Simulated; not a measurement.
# AgMgAs, a composed functional: a self-consistent calculation at fixed positions

Program: an electronic-structure code (development build), plane waves with its own PAW datasets. The cell is strained, with displaced atoms. It was generated, and needn't be a real material.

## Input

Lengths are in Å, energies in eV and positions fractional. Keys for the starting density, mixing and convergence are left out.

```yaml
crystal:
  lattice:
    - [0.001022, 3.112742, 3.115234]
    - [3.111889, 0.000881, 3.115375]
    - [3.11238, 3.113375, 0.00039]
  atoms:
    - { symbol: Ag, position: [0.193687, 0.334983, 0.225147] }
    - { symbol: Mg, position: [0.001815, 0.959905, 0.044068] }
    - { symbol: As, position: [0.442046, 0.511134, 0.523767] }
kpoints:
  mp_grid: { grid: [5, 5, 5], shift: [0.0, 0.0, 0.0] }
magnetization:
  spin_polarized: false
scf:
  occupations: { method: fermi_dirac, width: 0.0195 }
  lower_state_search: "off"
hamiltonian:
  pseudopotentials: { kind: paw }
  xc: { exchange: r2scan, correlation: pbe }
basis:
  ecutwfc: 500
```

## Result

- Free energy: -14394.1363 eV per cell, -4798.0454 eV per atom (its zero depends on the PAW datasets)
- Energy extrapolated to zero smearing: -14394.1363 eV per cell
- Valence electrons: 44
- k-points at the start of the run: 63
- Spin: not polarised

Electrons near each atom are the smooth valence density's integral over a sphere (radii in Å: Ag 1.40, Mg 1.40, As 1.40). The spheres may overlap, only waves up to 11 Å⁻¹ are summed, and the values aren't ionic charges.

| Atom | Electrons |
|---|---|
| Ag 1 | 18.34 |
| Mg 2 | 9.02 |
| As 3 | 14.17 |

Long-wave Fourier components of the smooth valence density, as the integral over the cell of the density times exp(-iG·r), in electrons:

| h k l | d, Å | Re | Im |
|---|---|---|---|
| 1 1 1 | 3.596 | -3.25 | 12.2 |
| 0 0 1 | 3.595 | -1.65 | -14.4 |
| 0 1 0 | 3.594 | -11.2 | -9.42 |
| 1 0 0 | 3.594 | 1.98 | -17.4 |
| 1 1 0 | 3.115 | 4.06 | 7.06 |
| 1 0 1 | 3.113 | 5.61 | -6.23 |
| 0 1 1 | 3.112 | 5.17 | 2.40 |
| 2 1 1 | 2.202 | 21.8 | 6.54 |
| 0 1 -1 | 2.202 | 20.2 | -2.35 |
| 1 2 1 | 2.202 | 21.6 | -3.14 |
| 1 0 -1 | 2.201 | 22.0 | 7.26 |
| 1 1 2 | 2.201 | 22.9 | -0.67 |
| 1 -1 0 | 2.200 | 18.8 | 8.98 |
| 2 2 1 | 1.878 | -2.18 | -9.11 |

This state isn't known to be the ground state.
